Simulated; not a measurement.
# Sc3Ag3Cd3, PBE: a self-consistent calculation at fixed positions

Program: an electronic-structure code (development build), plane waves with its own PAW datasets. The cell is a known structure type with other elements put in, then strained and with its atoms displaced. It was generated, and needn't be a real material.

## Input

Lengths are in Å, energies in eV and positions fractional. Keys for the starting density, mixing and convergence are left out.

```yaml
crystal:
  lattice:
    - [3.666594, 6.024798, 0.021834]
    - [-3.504366, 5.931136, 0.029181]
    - [-0.004501, 0.018045, 4.256106]
  atoms:
    - { symbol: Sc, position: [0.554266, 0.45663, 0.525874] }
    - { symbol: Sc, position: [0.464768, 0.943628, 0.489007] }
    - { symbol: Sc, position: [0.00919, 0.560777, 0.515191] }
    - { symbol: Ag, position: [0.258736, 0.751342, 0.001899] }
    - { symbol: Ag, position: [0.748292, 0.992807, 0.044834] }
    - { symbol: Ag, position: [0.004691, 0.262806, 0.009325] }
    - { symbol: Cd, position: [0.658322, 0.676674, 0.962938] }
    - { symbol: Cd, position: [0.354764, 0.327721, 0.056965] }
    - { symbol: Cd, position: [0.014059, 0.992376, 0.482131] }
kpoints:
  mp_grid: { grid: [3, 3, 4], shift: [0.0, 0.5, 0.5] }
magnetization:
  spin_polarized: false
scf:
  occupations: { method: fermi_dirac }
  lower_state_search: "off"
hamiltonian:
  pseudopotentials: { kind: paw }
  xc: pbe
basis:
  ecutwfc: 420
```

## Result

- Free energy: -53942.6970 eV per cell, -5993.6330 eV per atom (its zero depends on the PAW datasets)
- Energy extrapolated to zero smearing: -53942.5522 eV per cell
- Valence electrons: 150
- k-points at the start of the run: 18
- Spin: not polarised

Electrons near each atom are the smooth valence density's integral over a sphere (radii in Å: Sc 1.40, Ag 1.40, Cd 1.40). The spheres may overlap, only waves up to 11 Å⁻¹ are summed, and the values aren't ionic charges.

| Atom | Electrons |
|---|---|
| Sc 1 | 9.47 |
| Sc 2 | 9.52 |
| Sc 3 | 9.40 |
| Ag 4 | 18.23 |
| Ag 5 | 18.21 |
| Ag 6 | 18.15 |
| Cd 7 | 19.18 |
| Cd 8 | 19.01 |
| Cd 9 | 18.93 |

Long-wave Fourier components of the smooth valence density, as its integral over the cell times exp(-iG·r), in electrons:

| h k l | d, Å | Re | Im |
|---|---|---|---|
| 1 0 0 | 6.221 | 4.44 | -0.65 |
| 0 1 0 | 6.077 | 8.42 | 6.15 |
| 1 1 0 | 5.976 | 8.59 | -2.59 |
| 0 0 1 | 4.256 | 36.3 | -7.59 |
| 1 -1 0 | 3.584 | 22.1 | 20.7 |
| 2 1 0 | 3.523 | 18.6 | -22.2 |
| 1 0 1 | 3.517 | -15.3 | 0.03 |
| 1 0 -1 | 3.509 | -7.55 | 2.10 |
| 0 1 1 | 3.496 | -16.3 | -9.38 |
| 1 1 1 | 3.481 | -0.49 | 0.67 |
| 0 1 -1 | 3.476 | -0.68 | 4.15 |
| 1 1 -1 | 3.453 | -20.8 | 1.00 |
| 1 2 0 | 3.444 | 23.7 | 16.2 |
| 2 0 0 | 3.111 | 8.86 | -3.38 |

This state isn't known to be the ground state.
